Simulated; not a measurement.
# Ti4Pr2Au2, a composed functional: a self-consistent calculation at fixed positions

Program: an electronic-structure code (development build), plane waves with its own PAW datasets. The cell is a known structure type with other elements put in, at an estimated volume. It was generated, and needn't be a real material.

## Input

Lengths are in Å, energies in eV and positions fractional. Keys for the starting density, mixing and convergence are left out.

```yaml
crystal:
  lattice:
    - [4.06453, 0.0, 0.0]
    - [0.0, 4.06453, 0.0]
    - [0.0, 0.0, 8.6755]
  atoms:
    - { symbol: Ti, position: [0.25, 0.25, 0.81824] }
    - { symbol: Ti, position: [0.75, 0.75, 0.18176] }
    - { symbol: Pr, position: [0.75, 0.75, 0.7625] }
    - { symbol: Pr, position: [0.25, 0.25, 0.2375] }
    - { symbol: Ti, position: [0.75, 0.25, 0.5] }
    - { symbol: Ti, position: [0.25, 0.75, 0.5] }
    - { symbol: Au, position: [0.75, 0.25, 0.0] }
    - { symbol: Au, position: [0.25, 0.75, 0.0] }
kpoints:
  mp_grid: { grid: [5, 5, 2], shift: [0.0, 0.0, 0.5] }
magnetization:
  spin_polarized: false
scf:
  occupations: { method: fermi_dirac }
  lower_state_search: "off"
hamiltonian:
  pseudopotentials: { kind: paw }
  xc: { exchange: b88, correlation: pbe }
basis:
  ecutwfc: 420
```

## Result

- Free energy: -50319.3888 eV per cell, -6289.9236 eV per atom (its zero depends on the PAW datasets)
- Energy extrapolated to zero smearing: -50318.9754 eV per cell
- Valence electrons: 112
- k-points at the start of the run: 6
- Spin: not polarised

Electrons near each atom are the smooth valence density's integral over a sphere (radii in Å: Ti 1.40, Pr 1.40, Au 1.40). The spheres may overlap, only waves up to 11 Å⁻¹ are summed, and the values aren't ionic charges.

| Atom | Electrons |
|---|---|
| Ti 1 | 11.28 |
| Ti 2 | 11.28 |
| Pr 3 | 10.87 |
| Pr 4 | 10.87 |
| Ti 5 | 10.86 |
| Ti 6 | 10.86 |
| Au 7 | 18.39 |
| Au 8 | 18.39 |

Long-wave Fourier components of the smooth valence density, as its integral over the cell times exp(-iG·r), in electrons:

| h k l | d, Å | Re | Im |
|---|---|---|---|
| 0 0 1 | 8.675 | 24.4 | 0.00 |
| 0 0 2 | 4.338 | 19.3 | 0.00 |
| 0 1 1 | 3.681 | 0.94 | 0.00 |
| 0 1 -1 | 3.681 | -0.94 | 0.00 |
| 1 0 1 | 3.681 | 0.94 | 0.00 |
| 1 0 -1 | 3.681 | -0.94 | 0.00 |
| 0 1 2 | 2.966 | 9.19 | 0.00 |
| 0 1 -2 | 2.966 | -9.19 | 0.00 |
| 1 0 2 | 2.966 | 9.19 | 0.00 |
| 1 0 -2 | 2.966 | -9.19 | 0.00 |
| 0 0 3 | 2.892 | -7.76 | 0.00 |
| 1 1 0 | 2.874 | 12.0 | 0.00 |
| 1 -1 0 | 2.874 | -12.0 | 0.00 |
| 1 1 1 | 2.728 | 1.56 | 0.00 |

This state isn't known to be the ground state.
